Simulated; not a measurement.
# Cr2O2Se4Pr2, LDA +U: a self-consistent calculation at fixed positions

Program: an electronic-structure code (development build), plane waves with its own PAW datasets. The cell is a known structure type with other elements put in, at an estimated volume. It was generated, and needn't be a real material.

## Input

Lengths are in Å, energies in eV and positions fractional. Keys for the starting density, mixing and convergence are left out.

```yaml
crystal:
  lattice:
    - [0.0, 0.0, 3.792402]
    - [0.028459, -8.153095, 0.0]
    - [5.905606, 0.0, 1.896201]
  atoms:
    - { symbol: Cr, position: [0.5, 0.5, 0.0], spin: 3.0 }
    - { symbol: Cr, position: [0.0, 0.0, 0.0], spin: 3.0 }
    - { symbol: O, position: [0.834, 0.939, 0.332], spin: 0.0 }
    - { symbol: O, position: [0.166, 0.061, 0.668], spin: 0.0 }
    - { symbol: Se, position: [0.5444, 0.8014, 0.9112], spin: 0.0 }
    - { symbol: Se, position: [0.4556, 0.1986, 0.0888], spin: 0.0 }
    - { symbol: Pr, position: [0.26579, 0.79306, 0.46842], spin: 2.0 }
    - { symbol: Pr, position: [0.73421, 0.20694, 0.53158], spin: 2.0 }
    - { symbol: Se, position: [0.8634, 0.5303, 0.2732], spin: 0.0 }
    - { symbol: Se, position: [0.1366, 0.4697, 0.7268], spin: 0.0 }
kpoints:
  mp_grid: { grid: [5, 3, 3], shift: [0.5, 0.0, 0.5] }
magnetization:
  spin_polarized: true
scf:
  occupations: { method: methfessel_paxton, width: 0.1619 }
hamiltonian:
  pseudopotentials: { kind: paw }
  xc: lda
  hubbard:
    projectors: all-electron-ortho-atomic
    sites:
      - { species: Cr, l: d, u_eff: 1.29 }
      - { species: Pr, l: f, u_eff: 5.58 }
    double_counting: amf
basis:
  ecutwfc: 420
```

## Result

- Free energy: -42813.7086 eV per cell, -4281.3709 eV per atom (its zero depends on the PAW datasets)
- Energy extrapolated to zero smearing: -42813.7087 eV per cell
- Valence electrons: 130
- k-points at the start of the run: 23
- Spin: collinear
- Total spin moment of the cell: about 6.0 μB

Electrons near each atom are the smooth valence density's integral over a sphere (radii in Å: Cr 1.40, O 0.95, Se 1.40, Pr 1.40). The spheres may overlap, only waves up to 11 Å⁻¹ are summed, and the values aren't ionic charges. The spin moments are the program's own, from other spheres that don't overlap.

| Atom | Electrons | Spin moment, μB |
|---|---|---|
| Cr 1 | 13.43 | 2.57 |
| Cr 2 | 13.49 | 2.31 |
| O 3 | 5.65 | 0.04 |
| O 4 | 5.65 | 0.04 |
| Se 5 | 15.15 | -0.02 |
| Se 6 | 15.15 | -0.02 |
| Pr 7 | 10.42 | 0.02 |
| Pr 8 | 10.42 | 0.02 |
| Se 9 | 15.17 | -0.01 |
| Se 10 | 15.17 | -0.01 |

Long-wave Fourier components of the smooth valence density, as its integral over the cell times exp(-iG·r), in electrons:

| h k l | d, Å | Re | Im |
|---|---|---|---|
| 0 1 0 | 8.153 | -3.26 | 0.00 |
| 0 0 1 | 5.906 | 19.5 | 0.00 |
| 0 1 1 | 4.791 | -0.09 | 0.00 |
| 0 1 -1 | 4.775 | 3.08 | 0.00 |
| 0 2 0 | 4.077 | 19.3 | 0.00 |
| 1 0 0 | 3.611 | -3.82 | 0.00 |
| 1 0 1 | 3.611 | -3.82 | 0.00 |
| 0 2 1 | 3.360 | -0.49 | 0.00 |
| 0 2 -1 | 3.349 | 17.3 | 0.00 |
| 1 1 1 | 3.303 | 2.21 | 0.00 |
| 1 -1 0 | 3.303 | 2.21 | 0.00 |
| 1 1 0 | 3.300 | 1.71 | 0.00 |
| 1 -1 1 | 3.300 | 1.71 | 0.00 |
| 0 0 2 | 2.953 | 12.8 | 0.00 |

This state isn't known to be the ground state. An open f shell has many self-consistent states, and a run often ends in a higher one.
